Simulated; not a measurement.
# K4Zn4Sb4, a composed functional: a self-consistent calculation at fixed positions

Program: an electronic-structure code (development build), plane waves with its own PAW datasets. The cell is strained, with displaced atoms. It was generated, and needn't be a real material.

## Input

Lengths are in Å, energies in eV and positions fractional. Keys for the starting density, mixing and convergence are left out.

```yaml
crystal:
  lattice:
    - [6.979341, 3.978442, -0.196501]
    - [-2.325927, 3.977542, -0.000907]
    - [4.426452, -0.132559, 10.920905]
  atoms:
    - { symbol: K, position: [0.006688, 0.997916, 0.000463] }
    - { symbol: K, position: [0.493946, 0.516741, 0.004155] }
    - { symbol: K, position: [0.245796, 0.750368, 0.502565] }
    - { symbol: K, position: [0.744137, 0.253896, 0.501754] }
    - { symbol: Zn, position: [0.294253, 0.377599, 0.746557] }
    - { symbol: Zn, position: [0.791136, 0.87151, 0.749539] }
    - { symbol: Zn, position: [0.215147, 0.124366, 0.246546] }
    - { symbol: Zn, position: [0.709092, 0.612281, 0.251035] }
    - { symbol: Sb, position: [0.033939, 0.627886, 0.250951] }
    - { symbol: Sb, position: [0.543598, 0.114854, 0.252404] }
    - { symbol: Sb, position: [0.454486, 0.88343, 0.752139] }
    - { symbol: Sb, position: [0.958381, 0.374087, 0.752808] }
kpoints:
  mp_grid: { grid: [3, 4, 2], shift: [0.0, 0.5, 0.5] }
magnetization:
  spin_polarized: false
scf:
  occupations: { method: gaussian, width: 0.0109 }
  lower_state_search: "off"
hamiltonian:
  pseudopotentials: { kind: paw }
  xc:
    exchange: { pbe: { weight: 1.0, kappa: 1.294, mu: 0.2347 } }
    correlation: pbe
basis:
  ecutwfc: 420
```

## Result

- Free energy: -45527.3737 eV per cell, -3793.9478 eV per atom (its zero depends on the PAW datasets)
- Energy extrapolated to zero smearing: -45527.3737 eV per cell
- Valence electrons: 144
- k-points at the start of the run: 12
- Spin: not polarised

Electrons near each atom are the smooth valence density's integral over a sphere (radii in Å: K 1.40, Zn 1.40, Sb 1.40). The spheres may overlap, only waves up to 11 Å⁻¹ are summed, and the values aren't ionic charges.

| Atom | Electrons |
|---|---|
| K 1 | 7.82 |
| K 2 | 7.82 |
| K 3 | 7.82 |
| K 4 | 7.82 |
| Zn 5 | 11.17 |
| Zn 6 | 11.14 |
| Zn 7 | 11.13 |
| Zn 8 | 11.19 |
| Sb 9 | 13.17 |
| Sb 10 | 13.19 |
| Sb 11 | 13.19 |
| Sb 12 | 13.18 |

Long-wave Fourier components of the smooth valence density, as the integral over the cell of the density times exp(-iG·r), in electrons:

| h k l | d, Å | Re | Im |
|---|---|---|---|
| 0 0 1 | 11.009 | 0.03 | -0.02 |
| 1 0 0 | 7.661 | -0.40 | -0.20 |
| 1 0 1 | 7.426 | 1.39 | -0.49 |
| 1 0 -1 | 5.551 | -0.54 | -0.95 |
| 0 0 2 | 5.505 | -64.1 | -0.34 |
| 1 0 2 | 5.291 | -0.87 | -0.79 |
| 0 1 -1 | 4.510 | 0.07 | 0.53 |
| 0 1 0 | 4.509 | 0.24 | 0.69 |
| 1 -1 1 | 4.015 | -16.6 | 1.23 |
| 2 0 1 | 4.013 | -15.3 | 0.42 |
| 1 1 0 | 3.977 | -16.8 | -0.82 |
| 1 0 -2 | 3.942 | 1.27 | -1.00 |
| 0 1 -2 | 3.904 | -0.06 | 0.54 |
| 0 1 1 | 3.901 | 0.68 | 0.89 |

This state isn't known to be the ground state.
